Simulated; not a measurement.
# SrS, PBE: a self-consistent calculation at fixed positions

Program: an electronic-structure code (development build), plane waves with its own PAW datasets. The cell is a known structure type with other elements put in, then strained and with its atoms displaced. It was generated, and needn't be a real material.

## Input

Lengths are in Å, energies in eV and positions fractional. Keys for the starting density, mixing and convergence are left out.

```yaml
crystal:
  lattice:
    - [-0.043032, 2.923404, 2.987606]
    - [2.891681, 0.011038, 2.933535]
    - [2.880013, 2.857665, 0.022706]
  atoms:
    - { symbol: Sr, position: [0.011729, 0.988674, 0.991649] }
    - { symbol: S, position: [0.455114, 0.450973, 0.497743] }
kpoints:
  mp_grid: { grid: [5, 5, 5], shift: [0.5, 0.5, 0.0] }
magnetization:
  spin_polarized: false
scf:
  occupations: { method: fermi_dirac }
  lower_state_search: "off"
hamiltonian:
  pseudopotentials: { kind: paw }
  xc: pbe
basis:
  ecutwfc: 420
```

## Result

- Free energy: -4450.2632 eV per cell, -2225.1316 eV per atom (its zero depends on the PAW datasets)
- Energy extrapolated to zero smearing: -4450.2632 eV per cell
- Valence electrons: 16
- k-points at the start of the run: 63
- Spin: not polarised

Electrons near each atom are the smooth valence density's integral over a sphere (radii in Å: Sr 1.40, S 1.32). The spheres may overlap, only waves up to 11 Å⁻¹ are summed, and the values aren't ionic charges.

| Atom | Electrons |
|---|---|
| Sr 1 | 8.15 |
| S 2 | 5.46 |

Long-wave Fourier components of the smooth valence density, as the integral over the cell of the density times exp(-iG·r), in electrons:

| h k l | d, Å | Re | Im |
|---|---|---|---|
| 1 0 0 | 3.427 | 2.15 | -1.34 |
| 1 1 1 | 3.360 | 2.61 | -1.60 |
| 0 1 0 | 3.344 | 2.16 | -0.61 |
| 0 0 1 | 3.325 | 2.01 | 0.23 |
| 1 1 0 | 2.948 | 6.76 | 1.50 |
| 0 1 1 | 2.907 | 6.91 | 1.38 |
| 1 0 1 | 2.884 | 6.87 | 0.67 |
| 2 1 1 | 2.089 | 3.16 | 0.69 |
| 1 0 -1 | 2.081 | 3.41 | -0.06 |
| 1 -1 0 | 2.067 | 3.38 | -0.38 |
| 1 2 1 | 2.059 | 3.00 | 1.02 |
| 0 1 -1 | 2.035 | 3.21 | 0.29 |
| 1 1 2 | 2.028 | 3.05 | 0.73 |
| 2 1 0 | 1.793 | 1.50 | -0.41 |

This state isn't known to be the ground state.
